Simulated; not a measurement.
# Br4Au4, PBE: a self-consistent calculation at fixed positions

Program: an electronic-structure code (development build), plane waves with its own PAW datasets. The cell is strained, with displaced atoms. It was generated, and needn't be a real material.

## Input

Lengths are in Å, energies in eV and positions fractional. Keys for the starting density, mixing and convergence are left out.

```yaml
crystal:
  lattice:
    - [4.346957, -0.00375, -0.00605]
    - [-0.00375, 4.354727, 0.002061]
    - [-0.017105, 0.005826, 12.303214]
  atoms:
    - { symbol: Br, position: [0.283378, 0.258237, 0.160159] }
    - { symbol: Br, position: [0.268842, 0.297213, 0.65336] }
    - { symbol: Br, position: [0.732159, 0.755075, 0.335406] }
    - { symbol: Br, position: [0.775451, 0.802991, 0.841582] }
    - { symbol: Au, position: [0.97361, 0.976728, 0.99323] }
    - { symbol: Au, position: [0.486707, 0.949973, 0.507375] }
    - { symbol: Au, position: [0.482993, 0.456503, 0.008703] }
    - { symbol: Au, position: [0.954206, 0.520044, 0.503127] }
kpoints:
  mp_grid: { grid: [4, 4, 2], shift: [0.0, 0.5, 0.5] }
magnetization:
  spin_polarized: false
scf:
  occupations: { method: fermi_dirac }
  lower_state_search: "off"
hamiltonian:
  pseudopotentials: { kind: paw }
  xc: pbe
basis:
  ecutwfc: 420
```

## Result

- Free energy: -63729.6678 eV per cell, -7966.2085 eV per atom (its zero depends on the PAW datasets)
- Energy extrapolated to zero smearing: -63729.6678 eV per cell
- Valence electrons: 104
- k-points at the start of the run: 16
- Spin: not polarised

Electrons near each atom are the smooth valence density's integral over a sphere (radii in Å: Br 1.40, Au 1.40). The spheres may overlap, only waves up to 11 Å⁻¹ are summed, and the values aren't ionic charges.

| Atom | Electrons |
|---|---|
| Br 1 | 6.25 |
| Br 2 | 6.08 |
| Br 3 | 6.09 |
| Br 4 | 6.31 |
| Au 5 | 17.94 |
| Au 6 | 17.77 |
| Au 7 | 17.87 |
| Au 8 | 17.80 |

Long-wave Fourier components of the smooth valence density, as its integral over the cell times exp(-iG·r), in electrons:

| h k l | d, Å | Re | Im |
|---|---|---|---|
| 0 0 1 | 12.303 | -0.04 | 0.69 |
| 0 0 2 | 6.152 | 57.4 | -2.86 |
| 0 1 0 | 4.355 | -0.14 | 4.59 |
| 1 0 0 | 4.347 | -1.93 | 3.90 |
| 0 1 1 | 4.106 | 1.77 | -6.05 |
| 0 1 -1 | 4.104 | 2.80 | -10.0 |
| 1 0 -1 | 4.102 | 1.00 | -4.13 |
| 0 0 3 | 4.101 | -0.22 | 3.38 |
| 1 0 1 | 4.095 | 0.70 | 0.60 |
| 0 1 2 | 3.556 | -13.3 | 8.08 |
| 1 0 -2 | 3.555 | 13.2 | -1.56 |
| 0 1 -2 | 3.553 | 12.7 | -0.52 |
| 1 0 2 | 3.545 | -13.5 | 7.65 |
| 1 -1 0 | 3.079 | 12.5 | -2.82 |

This state isn't known to be the ground state.
